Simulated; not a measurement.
# O6CoReSr2, PBEsol: a self-consistent calculation at fixed positions

Program: an electronic-structure code (development build), plane waves with its own PAW datasets. The cell is strained, with displaced atoms. It was generated, and needn't be a real material.

## Input

Lengths are in Å, energies in eV and positions fractional. Keys for the starting density, mixing and convergence are left out.

```yaml
crystal:
  lattice:
    - [0.004471, 5.597863, 0.00058]
    - [5.574114, 0.004471, 0.001236]
    - [2.788409, 2.800752, -3.999012]
  atoms:
    - { symbol: O, position: [0.231907, 0.293061, 0.988731] }
    - { symbol: O, position: [0.308495, 0.770492, 0.991385] }
    - { symbol: O, position: [0.767808, 0.707054, 0.004714] }
    - { symbol: O, position: [0.708559, 0.23616, 0.993013] }
    - { symbol: Co, position: [0.008433, 0.009839, 0.998596] }
    - { symbol: Re, position: [0.503829, 0.509958, 0.986896] }
    - { symbol: Sr, position: [0.746256, 0.249618, 0.503833] }
    - { symbol: Sr, position: [0.235955, 0.741066, 0.507753] }
    - { symbol: O, position: [0.252416, 0.246877, 0.497862] }
    - { symbol: O, position: [0.753181, 0.743201, 0.508734] }
kpoints:
  mp_grid: { grid: [4, 4, 5], shift: [0.5, 0.0, 0.0] }
magnetization:
  spin_polarized: false
scf:
  occupations: { method: fermi_dirac, width: 0.0202 }
  lower_state_search: "off"
hamiltonian:
  pseudopotentials: { kind: paw }
  xc: pbesol
basis:
  ecutwfc: 420
```

## Result

- Free energy: -26184.7168 eV per cell, -2618.4717 eV per atom (its zero depends on the PAW datasets)
- Energy extrapolated to zero smearing: -26184.7119 eV per cell
- Valence electrons: 88
- k-points at the start of the run: 40
- Spin: not polarised

Electrons near each atom are the smooth valence density's integral over a sphere (radii in Å: O 0.95, Co 1.39, Re 1.40, Sr 1.40). The spheres may overlap, only waves up to 11 Å⁻¹ are summed, and the values aren't ionic charges.

| Atom | Electrons |
|---|---|
| O 1 | 5.71 |
| O 2 | 5.76 |
| O 3 | 5.70 |
| O 4 | 5.70 |
| Co 5 | 16.80 |
| Re 6 | 14.80 |
| Sr 7 | 8.04 |
| Sr 8 | 8.04 |
| O 9 | 5.65 |
| O 10 | 5.70 |

Long-wave Fourier components of the smooth valence density, as its integral over the cell times exp(-iG·r), in electrons:

| h k l | d, Å | Re | Im |
|---|---|---|---|
| 1 0 0 | 4.587 | 1.95 | -0.30 |
| 1 0 1 | 4.586 | 1.42 | -1.15 |
| 0 1 0 | 4.574 | 1.39 | -0.31 |
| 0 1 1 | 4.572 | 2.29 | -1.00 |
| 0 0 1 | 4.000 | 22.2 | 2.35 |
| 1 1 1 | 3.953 | 21.2 | -2.64 |
| 1 -1 0 | 3.947 | 21.6 | 0.01 |
| 1 1 0 | 2.812 | 18.7 | -2.02 |
| 1 1 2 | 2.811 | 18.7 | -0.42 |
| 1 -1 1 | 2.810 | 18.8 | 1.66 |
| 1 -1 -1 | 2.809 | 19.2 | 0.98 |
| 2 0 1 | 2.799 | 21.3 | -0.54 |
| 0 2 1 | 2.787 | 20.5 | -1.37 |
| 1 0 -1 | 2.408 | 2.97 | 0.19 |

This state isn't known to be the ground state.
